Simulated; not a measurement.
# SnF2N2H4, a composed functional: a self-consistent calculation at fixed positions

Program: an electronic-structure code (development build), plane waves with its own PAW datasets. The cell is disordered. It was generated, and needn't be a real material.

## Input

Lengths are in Å, energies in eV and positions fractional. Keys for the starting density, mixing and convergence are left out.

```yaml
crystal:
  lattice:
    - [4.005691, -0.334391, 0.282694]
    - [0.454501, 4.957864, 0.12945]
    - [0.301649, 0.199553, 4.717771]
  atoms:
    - { symbol: Sn, position: [0.17436, 0.212088, 0.25124] }
    - { symbol: F, position: [0.686117, 0.824389, 0.35786] }
    - { symbol: F, position: [0.302774, 0.463934, 0.715256] }
    - { symbol: "N", position: [0.744749, 0.241923, 0.806433] }
    - { symbol: "N", position: [0.041339, 0.733852, 0.996626] }
    - { symbol: H, position: [0.270109, 0.70123, 0.332923] }
    - { symbol: H, position: [0.645381, 0.456423, 0.42585] }
    - { symbol: H, position: [0.987383, 0.723586, 0.599021] }
    - { symbol: H, position: [0.600253, 0.889462, 0.981249] }
kpoints:
  mp_grid: { grid: [5, 4, 4], shift: [0.0, 0.5, 0.5] }
magnetization:
  spin_polarized: false
scf:
  occupations: { method: fermi_dirac }
  lower_state_search: "off"
hamiltonian:
  pseudopotentials: { kind: paw }
  xc: { exchange: { rpw86: 0.26, slater: 0.74 }, correlation: lda }
basis:
  ecutwfc: 420
```

## Result

- Free energy: -8353.8779 eV per cell, -928.2087 eV per atom (its zero depends on the PAW datasets)
- Energy extrapolated to zero smearing: -8353.8015 eV per cell
- Valence electrons: 42
- k-points at the start of the run: 40
- Spin: not polarised

Electrons near each atom are the smooth valence density's integral over a sphere (radii in Å: Sn 1.40, F 0.96, N 1.02, H 0.66). The spheres may overlap, only waves up to 11 Å⁻¹ are summed, and the values aren't ionic charges.

| Atom | Electrons |
|---|---|
| Sn 1 | 11.86 |
| F 2 | 6.57 |
| F 3 | 6.53 |
| N 4 | 4.18 |
| N 5 | 4.20 |
| H 6 | 0.45 |
| H 7 | 0.41 |
| H 8 | 0.40 |
| H 9 | 0.40 |

Long-wave Fourier components of the smooth valence density, as its integral over the cell times exp(-iG·r), in electrons:

| h k l | d, Å | Re | Im |
|---|---|---|---|
| 0 1 0 | 4.967 | -1.47 | -4.61 |
| 0 0 1 | 4.679 | -0.66 | -5.81 |
| 1 0 0 | 3.995 | 3.42 | -5.62 |
| 0 1 1 | 3.537 | 0.27 | -9.87 |
| 0 1 -1 | 3.288 | 0.40 | 7.95 |
| 1 0 1 | 3.253 | 2.44 | -5.08 |
| 1 1 0 | 3.114 | -7.05 | 4.18 |
| 1 -1 0 | 3.113 | 9.43 | 7.46 |
| 1 0 -1 | 2.861 | 5.60 | 1.79 |
| 1 1 1 | 2.788 | -6.57 | 13.9 |
| 1 -1 1 | 2.660 | -4.01 | -14.4 |
| 1 -1 -1 | 2.528 | -5.09 | 4.03 |
| 0 2 0 | 2.483 | -10.1 | 2.33 |
| 1 1 -1 | 2.433 | 12.5 | -9.74 |

This state isn't known to be the ground state.
